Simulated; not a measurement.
# Se2TbRb, a composed functional: a self-consistent calculation at fixed positions

Program: an electronic-structure code (development build), plane waves with its own PAW datasets. The cell is a known structure type with other elements put in, at an estimated volume. It was generated, and needn't be a real material.

## Input

Lengths are in Å, energies in eV and positions fractional. Keys for the starting density, mixing and convergence are left out.

```yaml
crystal:
  lattice:
    - [2.15027466, 3.72438118, 0.0]
    - [-2.15027466, 3.72438118, 0.0]
    - [-2.15027466, 1.24145742, 7.72941051]
  atoms:
    - { symbol: Se, position: [0.2345, 0.531, 0.7035] }
    - { symbol: Se, position: [0.7655, 0.469, 0.2965] }
    - { symbol: Tb, position: [0.5, 0.0, 0.5] }
    - { symbol: Rb, position: [0.0, 0.0, 0.0] }
kpoints:
  mp_grid: { grid: [5, 5, 3], shift: [0.0, 0.0, 0.5] }
magnetization:
  spin_polarized: false
scf:
  occupations: { method: fermi_dirac, width: 0.1239 }
  lower_state_search: "off"
hamiltonian:
  pseudopotentials: { kind: paw }
  xc: { exchange: { pbe: 0.67, b88: 0.33 }, correlation: pbe }
basis:
  ecutwfc: 420
```

## Result

- Free energy: -24172.4267 eV per cell, -6043.1067 eV per atom (its zero depends on the PAW datasets)
- Energy extrapolated to zero smearing: -24171.8912 eV per cell
- Valence electrons: 60
- k-points at the start of the run: 24
- Spin: not polarised

Electrons near each atom are the smooth valence density's integral over a sphere (radii in Å: Se 1.40, Tb 1.40, Rb 1.40). The spheres may overlap, only waves up to 11 Å⁻¹ are summed, and the values aren't ionic charges.

| Atom | Electrons |
|---|---|
| Se 1 | 15.06 |
| Se 2 | 15.06 |
| Tb 3 | 16.72 |
| Rb 4 | 7.45 |

Long-wave Fourier components of the smooth valence density, as its integral over the cell times exp(-iG·r), in electrons:

| h k l | d, Å | Re | Im |
|---|---|---|---|
| 0 0 1 | 7.729 | -18.2 | 0.00 |
| 0 0 2 | 3.865 | -1.99 | 0.00 |
| 0 1 1 | 3.677 | -5.61 | 0.00 |
| 1 1 0 | 3.677 | -5.61 | 0.00 |
| 1 0 0 | 3.677 | -5.61 | 0.00 |
| 0 1 0 | 3.546 | -5.68 | 0.00 |
| 1 1 1 | 3.546 | -5.68 | 0.00 |
| 1 0 -1 | 3.546 | -5.68 | 0.00 |
| 1 1 -1 | 3.133 | 37.2 | 0.00 |
| 0 1 2 | 3.133 | 37.2 | 0.00 |
| 1 0 1 | 3.133 | 37.2 | 0.00 |
| 0 1 -1 | 2.904 | 2.67 | 0.00 |
| 1 0 -2 | 2.904 | 2.67 | 0.00 |
| 1 1 2 | 2.904 | 2.67 | 0.00 |

This state isn't known to be the ground state.
